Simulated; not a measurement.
# RbZn4N3, PBE: a self-consistent calculation at fixed positions

Program: an electronic-structure code (development build), plane waves with its own PAW datasets. The cell is a known structure type with other elements put in, then strained and with its atoms displaced. It was generated, and needn't be a real material.

## Input

Lengths are in Å, energies in eV and positions fractional. Keys for the starting density, mixing and convergence are left out.

```yaml
crystal:
  lattice:
    - [3.845889, 0.024141, -0.00026]
    - [0.024141, 3.89789, -0.043238]
    - [-0.000645, -0.107251, 9.611233]
  atoms:
    - { symbol: Rb, position: [0.985695, 0.993274, 0.50911] }
    - { symbol: Zn, position: [0.003251, 0.543894, 0.169701] }
    - { symbol: Zn, position: [0.439931, 0.050353, 0.178681] }
    - { symbol: Zn, position: [0.978983, 0.498552, 0.879846] }
    - { symbol: Zn, position: [0.51981, 0.022912, 0.858748] }
    - { symbol: "N", position: [0.541964, 0.551894, 0.304828] }
    - { symbol: "N", position: [0.559157, 0.544224, 0.74661] }
    - { symbol: "N", position: [0.98916, 0.043029, 0.023323] }
kpoints:
  mp_grid: { grid: [5, 5, 2], shift: [0.5, 0.5, 0.5] }
magnetization:
  spin_polarized: false
scf:
  occupations: { method: fermi_dirac, width: 0.0444 }
  lower_state_search: "off"
hamiltonian:
  pseudopotentials: { kind: paw }
  xc: pbe
basis:
  ecutwfc: 420
```

## Result

- Free energy: -17692.1714 eV per cell, -2211.5214 eV per atom (its zero depends on the PAW datasets)
- Energy extrapolated to zero smearing: -17692.1714 eV per cell
- Valence electrons: 72
- k-points at the start of the run: 25
- Spin: not polarised

Electrons near each atom are the smooth valence density's integral over a sphere (radii in Å: Rb 1.40, Zn 1.40, N 1.02). The spheres may overlap, only waves up to 11 Å⁻¹ are summed, and the values aren't ionic charges.

| Atom | Electrons |
|---|---|
| Rb 1 | 7.45 |
| Zn 2 | 11.18 |
| Zn 3 | 11.15 |
| Zn 4 | 11.25 |
| Zn 5 | 11.18 |
| N 6 | 4.49 |
| N 7 | 4.54 |
| N 8 | 4.55 |

Long-wave Fourier components of the smooth valence density, as its integral over the cell times exp(-iG·r), in electrons:

| h k l | d, Å | Re | Im |
|---|---|---|---|
| 0 0 1 | 9.610 | 21.0 | -3.58 |
| 0 0 2 | 4.805 | -10.6 | 4.21 |
| 0 1 0 | 3.897 | 1.25 | -0.21 |
| 1 0 0 | 3.846 | 2.27 | 2.03 |
| 0 1 -1 | 3.640 | -2.10 | -2.72 |
| 0 1 1 | 3.584 | -0.79 | -2.56 |
| 1 0 1 | 3.571 | -3.60 | -2.07 |
| 1 0 -1 | 3.570 | 7.14 | 0.99 |
| 0 0 3 | 3.203 | -28.2 | 10.6 |
| 0 1 -2 | 3.060 | 10.2 | 1.16 |
| 1 0 2 | 3.002 | 10.6 | -3.73 |
| 1 0 -2 | 3.002 | 20.8 | 4.85 |
| 0 1 2 | 2.994 | 10.4 | -4.77 |
| 1 1 0 | 2.755 | -19.4 | -0.94 |

This state isn't known to be the ground state.
